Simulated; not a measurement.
# MgC2O4H4, PBEsol: a self-consistent calculation at fixed positions

Program: an electronic-structure code (development build), plane waves with its own PAW datasets. The system is an isolated atom, molecule or cluster in a periodic box.

## Input

Lengths are in Å, energies in eV and positions fractional. Keys for the starting density, mixing and convergence are left out.

```yaml
crystal:
  lattice:
    - [15.871917, 0.0, 0.0]
    - [0.0, 15.871917, 0.0]
    - [0.0, 0.0, 15.871917]
  atoms:
    - { symbol: Mg, position: [0.5, 0.5, 0.5] }
    - { symbol: C, position: [0.624797611, 0.5, 0.5] }
    - { symbol: O, position: [0.697252627, 0.5, 0.5] }
    - { symbol: C, position: [0.5, 0.624797611, 0.5] }
    - { symbol: O, position: [0.5, 0.697252627, 0.5] }
    - { symbol: O, position: [0.37930883, 0.5, 0.5] }
    - { symbol: H, position: [0.342640292, 0.5, 0.548891385] }
    - { symbol: H, position: [0.342640292, 0.5, 0.451108615] }
    - { symbol: O, position: [0.5, 0.37930883, 0.5] }
    - { symbol: H, position: [0.5, 0.342640292, 0.548891385] }
    - { symbol: H, position: [0.5, 0.342640292, 0.451108615] }
kpoints:
  mp_grid: { grid: [1, 1, 1], shift: [0.0, 0.0, 0.0] }
magnetization:
  spin_polarized: false
scf:
  occupations: { method: gaussian, width: 0.0101 }
  lower_state_search: "off"
hamiltonian:
  pseudopotentials: { kind: paw }
  xc: pbesol
basis:
  ecutwfc: 420
```

## Result

- Free energy: -4705.7795 eV per cell, -427.7981 eV per atom (its zero depends on the PAW datasets)
- Energy extrapolated to zero smearing: -4705.7753 eV per cell
- Valence electrons: 46
- k-points at the start of the run: 1
- Spin: not polarised

Electrons near each atom are the smooth valence density's integral over a sphere (radii in Å: Mg 1.40, C 1.06, O 0.95, H 0.66). The spheres may overlap, only waves up to 11 Å⁻¹ are summed, and the values aren't ionic charges.

| Atom | Electrons |
|---|---|
| Mg 1 | 10.03 |
| C 2 | 4.81 |
| O 3 | 5.98 |
| C 4 | 4.81 |
| O 5 | 5.98 |
| O 6 | 6.03 |
| H 7 | 1.03 |
| H 8 | 1.03 |
| O 9 | 6.03 |
| H 10 | 1.03 |
| H 11 | 1.03 |

Long-wave Fourier components of the smooth valence density, as its integral over the cell times exp(-iG·r), in electrons:

| h k l | d, Å | Re | Im |
|---|---|---|---|
| 0 0 1 | 15.872 | -45.1 | 0.00 |
| 0 1 0 | 15.872 | -37.6 | 2.97 |
| 1 0 0 | 15.872 | -37.6 | 2.97 |
| 0 1 1 | 11.223 | 36.8 | -2.96 |
| 0 1 -1 | 11.223 | 36.8 | -2.96 |
| 1 0 1 | 11.223 | 36.8 | -2.96 |
| 1 0 -1 | 11.223 | 36.8 | -2.96 |
| 1 1 0 | 11.223 | 29.5 | -5.88 |
| 1 -1 0 | 11.223 | 29.5 | 0.00 |
| 1 1 1 | 9.164 | -28.9 | 5.85 |
| 1 1 -1 | 9.164 | -28.9 | 5.85 |
| 1 -1 1 | 9.164 | -28.9 | 0.00 |
| 1 -1 -1 | 9.164 | -28.9 | 0.00 |
| 0 0 2 | 7.936 | 42.5 | 0.00 |

This state isn't known to be the ground state.
